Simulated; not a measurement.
# Ca4Cd2Sb4, HSE06: a self-consistent calculation at fixed positions

Program: an electronic-structure code (development build), plane waves with its own PAW datasets. The cell is a known structure type with other elements put in, at an estimated volume. It was generated, and needn't be a real material.

## Input

Lengths are in Å, energies in eV and positions fractional. Keys for the starting density, mixing and convergence are left out.

```yaml
crystal:
  lattice:
    - [4.445469, 0.0, 0.0]
    - [2.222735, -8.517682, 0.0]
    - [0.0, 0.0, -7.46502]
  atoms:
    - { symbol: Ca, position: [0.2991, 0.4018, 0.42792] }
    - { symbol: Ca, position: [0.7009, 0.5982, 0.92792] }
    - { symbol: Ca, position: [0.46511, 0.06978, 0.76894] }
    - { symbol: Ca, position: [0.53489, 0.93022, 0.26894] }
    - { symbol: Cd, position: [0.09901, 0.80198, 0.60833] }
    - { symbol: Cd, position: [0.90099, 0.19802, 0.10833] }
    - { symbol: Sb, position: [0.06242, 0.87516, 0.97878] }
    - { symbol: Sb, position: [0.93758, 0.12484, 0.47878] }
    - { symbol: Sb, position: [0.32034, 0.35932, 0.0047] }
    - { symbol: Sb, position: [0.67966, 0.64068, 0.5047] }
kpoints:
  mp_grid: { grid: [3, 1, 2], shift: [0, 0, 0] }
magnetization:
  spin_polarized: false
scf:
  occupations: { method: fermi_dirac, width: 0.0411 }
hamiltonian:
  pseudopotentials: { kind: paw }
  xc: hse06
basis:
  ecutwfc: 420
```

## Result

The hybrid ran on the mesh above. Its free energy and density were then corrected to a 4×2×3 mesh, by adding the change that a PBE run showed between the two meshes.

- Free energy: -49750.4674 eV per cell, -4975.0467 eV per atom (its zero depends on the PAW datasets)
- Valence electrons: 140
- k-points at the start of the run: 4
- Spin: not polarised

Electrons near each atom are the smooth valence density's integral over a sphere (radii in Å: Ca 1.40, Cd 1.40, Sb 1.40). The spheres may overlap, only waves up to 11 Å⁻¹ are summed, and the values aren't ionic charges.

| Atom | Electrons |
|---|---|
| Ca 1 | 8.37 |
| Ca 2 | 8.37 |
| Ca 3 | 8.44 |
| Ca 4 | 8.44 |
| Cd 5 | 18.86 |
| Cd 6 | 18.86 |
| Sb 7 | 13.30 |
| Sb 8 | 13.30 |
| Sb 9 | 13.33 |
| Sb 10 | 13.33 |

Long-wave Fourier components of the smooth valence density, as the integral over the cell of the density times exp(-iG·r), in electrons:

| h k l | d, Å | Re | Im |
|---|---|---|---|
| 0 1 0 | 8.518 | 15.8 | 0.00 |
| 0 1 1 | 5.614 | -21.1 | -20.2 |
| 0 1 -1 | 5.614 | 21.1 | -20.2 |
| 1 0 0 | 4.301 | 19.4 | 0.00 |
| 1 1 0 | 4.301 | 19.4 | 0.00 |
| 0 2 0 | 4.259 | -16.3 | 0.00 |
| 0 0 2 | 3.732 | 43.0 | -12.1 |
| 1 0 1 | 3.727 | 9.00 | -2.42 |
| 1 0 -1 | 3.727 | -9.00 | -2.42 |
| 1 1 1 | 3.727 | -9.00 | 2.43 |
| 1 1 -1 | 3.727 | 9.00 | 2.43 |
| 0 2 1 | 3.699 | 1.52 | 14.8 |
| 0 2 -1 | 3.699 | -1.52 | 14.8 |
| 1 2 0 | 3.500 | 18.7 | 0.00 |

This state isn't known to be the ground state.
